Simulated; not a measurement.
# Cu5Er, r2SCAN +U: a self-consistent calculation at fixed positions

Program: an electronic-structure code (development build), plane waves with its own PAW datasets. The cell matches entry 1524136 of the Crystallography Open Database, at 0.981 times its volume per atom.

## Input

Lengths are in Å, energies in eV and positions fractional. Keys for the starting density, mixing and convergence are left out.

```yaml
crystal:
  lattice:
    - [0.0, 3.47888703, 3.47888703]
    - [3.47888703, 0.0, 3.47888703]
    - [3.47888703, 3.47888703, 0.0]
  atoms:
    - { symbol: Cu, position: [0.625, 0.625, 0.625] }
    - { symbol: Cu, position: [0.125, 0.625, 0.625] }
    - { symbol: Cu, position: [0.625, 0.625, 0.125] }
    - { symbol: Cu, position: [0.625, 0.125, 0.625] }
    - { symbol: Cu, position: [0.25, 0.25, 0.25] }
    - { symbol: Er, position: [0.0, 0.0, 0.0] }
kpoints:
  mp_grid: { grid: [5, 5, 5], shift: [0.0, 0.0, 0.0] }
magnetization:
  spin_polarized: true
scf:
  occupations: { method: fermi_dirac, width: 0.0135 }
hamiltonian:
  pseudopotentials: { kind: paw }
  xc: r2scan
  hubbard:
    projectors: all-electron-ortho-atomic
    sites:
      - { species: Cu, l: d, u: 3.39, j: 0.53 }
      - { species: Er, l: f, u: 6.43, j: 0.9 }
basis:
  ecutwfc: 500
```

## Result

- Free energy: -45256.3015 eV per cell, -7542.7169 eV per atom (its zero depends on the PAW datasets)
- Energy extrapolated to zero smearing: -45256.3003 eV per cell
- Valence electrons: 117
- k-points at the start of the run: 63 (the crystal's symmetry wasn't imposed)
- Spin: collinear
- Total spin moment of the cell: about 4.0 μB

Electrons near each atom are the smooth valence density's integral over a sphere (radii in Å: Cu 1.40, Er 1.40). The spheres may overlap, only waves up to 11 Å⁻¹ are summed, and the values aren't ionic charges. The spin moments are the program's own, from other spheres that don't overlap.

| Atom | Electrons | Spin moment, μB |
|---|---|---|
| Cu 1 | 18.90 | 0.07 |
| Cu 2 | 18.90 | 0.07 |
| Cu 3 | 18.90 | 0.07 |
| Cu 4 | 18.90 | 0.07 |
| Cu 5 | 18.29 | 0.05 |
| Er 6 | 19.70 | 3.14 |

Long-wave Fourier components of the smooth valence density, as its integral over the cell times exp(-iG·r), in electrons:

| h k l | d, Å | Re | Im |
|---|---|---|---|
| 0 0 1 | 4.017 | -6.16 | 6.73 |
| 0 1 0 | 4.017 | -6.16 | 6.73 |
| 1 0 0 | 4.017 | -6.16 | 6.73 |
| 1 1 1 | 4.017 | -6.16 | -6.73 |
| 0 1 1 | 3.479 | 0.11 | 0.00 |
| 1 0 1 | 3.479 | 0.11 | 0.00 |
| 1 1 0 | 3.479 | 0.11 | 0.00 |
| 1 2 1 | 2.460 | 25.5 | 0.00 |
| 2 1 1 | 2.460 | 25.5 | 0.00 |
| 0 1 -1 | 2.460 | 25.5 | 0.00 |
| 1 0 -1 | 2.460 | 25.5 | 0.00 |
| 1 1 2 | 2.460 | 25.5 | 0.00 |
| 1 -1 0 | 2.460 | 25.5 | 0.00 |
| 0 1 2 | 2.098 | 27.3 | 28.5 |

This state isn't known to be the ground state. An open f shell has many self-consistent states, and a run often ends in a higher one.
